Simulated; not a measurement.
# Tl3Se3As, PBE: a self-consistent calculation at fixed positions

Program: an electronic-structure code (development build), plane waves with its own PAW datasets. The cell is strained, with displaced atoms. It was generated, and needn't be a real material.

## Input

Lengths are in Å, energies in eV and positions fractional. Keys for the starting density, mixing and convergence are left out.

```yaml
crystal:
  lattice:
    - [4.901981, 2.894607, 2.360909]
    - [-4.811417, 2.738783, 2.359658]
    - [-0.089666, -5.697195, 2.437152]
  atoms:
    - { symbol: Tl, position: [0.227822, 0.241716, 0.568923] }
    - { symbol: Tl, position: [0.602569, 0.189369, 0.152462] }
    - { symbol: Tl, position: [0.184642, 0.603345, 0.21789] }
    - { symbol: Se, position: [0.710682, 0.661904, 0.019729] }
    - { symbol: Se, position: [0.994146, 0.597565, 0.628125] }
    - { symbol: Se, position: [0.629759, 0.030225, 0.633941] }
    - { symbol: As, position: [0.746365, 0.719378, 0.708611] }
kpoints:
  mp_grid: { grid: [4, 4, 3], shift: [0.0, 0.5, 0.5] }
magnetization:
  spin_polarized: false
scf:
  occupations: { method: fermi_dirac }
  lower_state_search: "off"
hamiltonian:
  pseudopotentials: { kind: paw }
  xc: pbe
basis:
  ecutwfc: 420
```

## Result

- Free energy: -55594.3551 eV per cell, -7942.0507 eV per atom (its zero depends on the PAW datasets)
- Energy extrapolated to zero smearing: -55594.3238 eV per cell
- Valence electrons: 102
- k-points at the start of the run: 24
- Spin: not polarised

Electrons near each atom are the smooth valence density's integral over a sphere (radii in Å: Tl 1.40, Se 1.40, As 1.40). The spheres may overlap, only waves up to 11 Å⁻¹ are summed, and the values aren't ionic charges.

| Atom | Electrons |
|---|---|
| Tl 1 | 11.19 |
| Tl 2 | 11.19 |
| Tl 3 | 11.21 |
| Se 4 | 15.26 |
| Se 5 | 15.45 |
| Se 6 | 15.05 |
| As 7 | 14.98 |

Long-wave Fourier components of the smooth valence density, as the integral over the cell of the density times exp(-iG·r), in electrons:

| h k l | d, Å | Re | Im |
|---|---|---|---|
| 0 0 1 | 5.526 | -9.91 | 17.1 |
| 1 0 0 | 5.466 | -2.11 | 23.7 |
| 0 1 0 | 5.401 | -11.4 | 16.3 |
| 1 0 -1 | 4.968 | 6.75 | 7.32 |
| 1 -1 0 | 4.855 | -3.82 | -5.87 |
| 0 1 -1 | 4.832 | 4.05 | 4.02 |
| 1 -1 -1 | 3.684 | 7.39 | -16.3 |
| 1 1 -1 | 3.629 | 10.7 | 16.8 |
| 1 -1 1 | 3.611 | 10.5 | 5.91 |
| 0 1 1 | 3.311 | -16.6 | 11.9 |
| 1 0 1 | 3.299 | -24.6 | 15.5 |
| 1 1 0 | 3.278 | -37.7 | 18.6 |
| 1 0 -2 | 2.974 | -14.0 | 0.10 |
| 2 0 -1 | 2.946 | -5.67 | -0.56 |

This state isn't known to be the ground state.
